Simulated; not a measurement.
# Cl6PuCs2, r2SCAN: a self-consistent calculation at fixed positions

Program: an electronic-structure code (development build), plane waves with its own PAW datasets. The cell matches entry 2310852 of the Crystallography Open Database, at 1.006 times its volume per atom.

## Input

Lengths are in Å, energies in eV and positions fractional. Keys for the starting density, mixing and convergence are left out.

```yaml
crystal:
  lattice:
    - [7.463837, 0.0, 0.0]
    - [-3.731919, 6.463873, 0.0]
    - [0.0, 0.0, 6.051218]
  atoms:
    - { symbol: Cl, position: [0.17, 0.83, 0.25] }
    - { symbol: Cl, position: [0.17, 0.34, 0.25] }
    - { symbol: Cl, position: [0.66, 0.83, 0.25] }
    - { symbol: Cl, position: [0.83, 0.17, 0.75] }
    - { symbol: Cl, position: [0.34, 0.17, 0.75] }
    - { symbol: Cl, position: [0.83, 0.66, 0.75] }
    - { symbol: Pu, position: [0.0, 0.0, 0.0] }
    - { symbol: Cs, position: [0.6667, 0.3333, 0.25] }
    - { symbol: Cs, position: [0.3333, 0.6667, 0.75] }
kpoints:
  mp_grid: { grid: [3, 3, 3], shift: [0.0, 0.0, 0.0] }
magnetization:
  spin_polarized: false
scf:
  occupations: { method: cold, width: 0.0793 }
  lower_state_search: standard
hamiltonian:
  pseudopotentials: { kind: paw }
  xc: r2scan
basis:
  ecutwfc: 500
```

## Result

- Free energy: -32968.7263 eV per cell, -3663.1918 eV per atom (its zero depends on the PAW datasets)
- Energy extrapolated to zero smearing: -32968.7263 eV per cell
- Valence electrons: 76
- k-points at the start of the run: 10
- Spin: not polarised

Electrons near each atom are the smooth valence density's integral over a sphere (radii in Å: Cl 1.28, Pu 1.40, Cs 1.40). The spheres may overlap, only waves up to 11 Å⁻¹ are summed, and the values aren't ionic charges.

| Atom | Electrons |
|---|---|
| Cl 1 | 6.21 |
| Cl 2 | 6.21 |
| Cl 3 | 6.21 |
| Cl 4 | 6.21 |
| Cl 5 | 6.21 |
| Cl 6 | 6.21 |
| Pu 7 | 13.05 |
| Cs 8 | 6.67 |
| Cs 9 | 6.67 |

Long-wave Fourier components of the smooth valence density, as the integral over the cell of the density times exp(-iG·r), in electrons:

| h k l | d, Å | Re | Im |
|---|---|---|---|
| 1 -1 0 | 6.464 | 11.4 | 0.00 |
| 0 1 0 | 6.464 | 11.4 | 0.00 |
| 1 0 0 | 6.464 | 11.4 | 0.00 |
| 0 0 1 | 6.051 | 12.6 | 0.00 |
| 1 -1 1 | 4.418 | 10.9 | 0.00 |
| 1 -1 -1 | 4.418 | 10.1 | 0.00 |
| 0 1 1 | 4.418 | 10.9 | 0.00 |
| 0 1 -1 | 4.418 | 10.1 | 0.00 |
| 1 0 1 | 4.418 | 10.1 | 0.00 |
| 1 0 -1 | 4.418 | 10.9 | 0.00 |
| 1 -2 0 | 3.732 | 8.71 | 0.00 |
| 2 -1 0 | 3.732 | 8.71 | 0.00 |
| 1 1 0 | 3.732 | 8.71 | 0.00 |
| 2 -2 0 | 3.232 | -7.10 | 0.00 |

This state isn't known to be the ground state.
